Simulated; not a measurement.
# Sb4, PBE: a self-consistent calculation at fixed positions

Program: an electronic-structure code (development build), plane waves with its own PAW datasets. The cell is a known structure type with other elements put in, at an estimated volume. It was generated, and needn't be a real material.

## Input

Lengths are in Å, energies in eV and positions fractional. Keys for the starting density, mixing and convergence are left out.

```yaml
crystal:
  lattice:
    - [-3.968494, 0.0, 0.0]
    - [0.0, -4.864958, 0.0]
    - [1.984247, 0.0, 5.991005]
  atoms:
    - { symbol: Sb, position: [0.098, 0.91, 0.196] }
    - { symbol: Sb, position: [0.598, 0.59, 0.196] }
    - { symbol: Sb, position: [0.902, 0.09, 0.804] }
    - { symbol: Sb, position: [0.402, 0.41, 0.804] }
kpoints:
  mp_grid: { grid: [5, 4, 3], shift: [0.0, 0.0, 0.0] }
magnetization:
  spin_polarized: false
scf:
  occupations: { method: fermi_dirac, width: 0.0769 }
  lower_state_search: "off"
hamiltonian:
  pseudopotentials: { kind: paw }
  xc: pbe
basis:
  ecutwfc: 420
```

## Result

- Free energy: -25933.8756 eV per cell, -6483.4689 eV per atom (its zero depends on the PAW datasets)
- Energy extrapolated to zero smearing: -25933.8719 eV per cell
- Valence electrons: 60
- k-points at the start of the run: 24
- Spin: not polarised

Electrons near each atom are the smooth valence density's integral over a sphere (radii in Å: Sb 1.40). The spheres may overlap, only waves up to 11 Å⁻¹ are summed, and the values aren't ionic charges.

| Atom | Electrons |
|---|---|
| Sb 1 | 13.50 |
| Sb 2 | 13.50 |
| Sb 3 | 13.50 |
| Sb 4 | 13.50 |

Long-wave Fourier components of the smooth valence density, as its integral over the cell times exp(-iG·r), in electrons:

| h k l | d, Å | Re | Im |
|---|---|---|---|
| 0 0 1 | 5.991 | 16.9 | 0.00 |
| 0 1 1 | 3.777 | 21.1 | 0.00 |
| 0 1 -1 | 3.777 | -21.1 | 0.00 |
| 0 0 2 | 2.995 | -27.6 | 0.00 |
| 1 1 0 | 2.979 | 24.5 | 0.00 |
| 1 1 -1 | 2.979 | 24.5 | 0.00 |
| 1 -1 0 | 2.979 | 24.5 | 0.00 |
| 1 -1 -1 | 2.979 | 24.5 | 0.00 |
| 0 1 2 | 2.551 | 10.5 | 0.00 |
| 0 1 -2 | 2.551 | -10.5 | 0.00 |
| 1 1 1 | 2.437 | -6.82 | 0.00 |
| 1 1 -2 | 2.437 | -6.82 | 0.00 |
| 1 -1 1 | 2.437 | -6.82 | 0.00 |
| 1 -1 -2 | 2.437 | -6.82 | 0.00 |

This state isn't known to be the ground state.
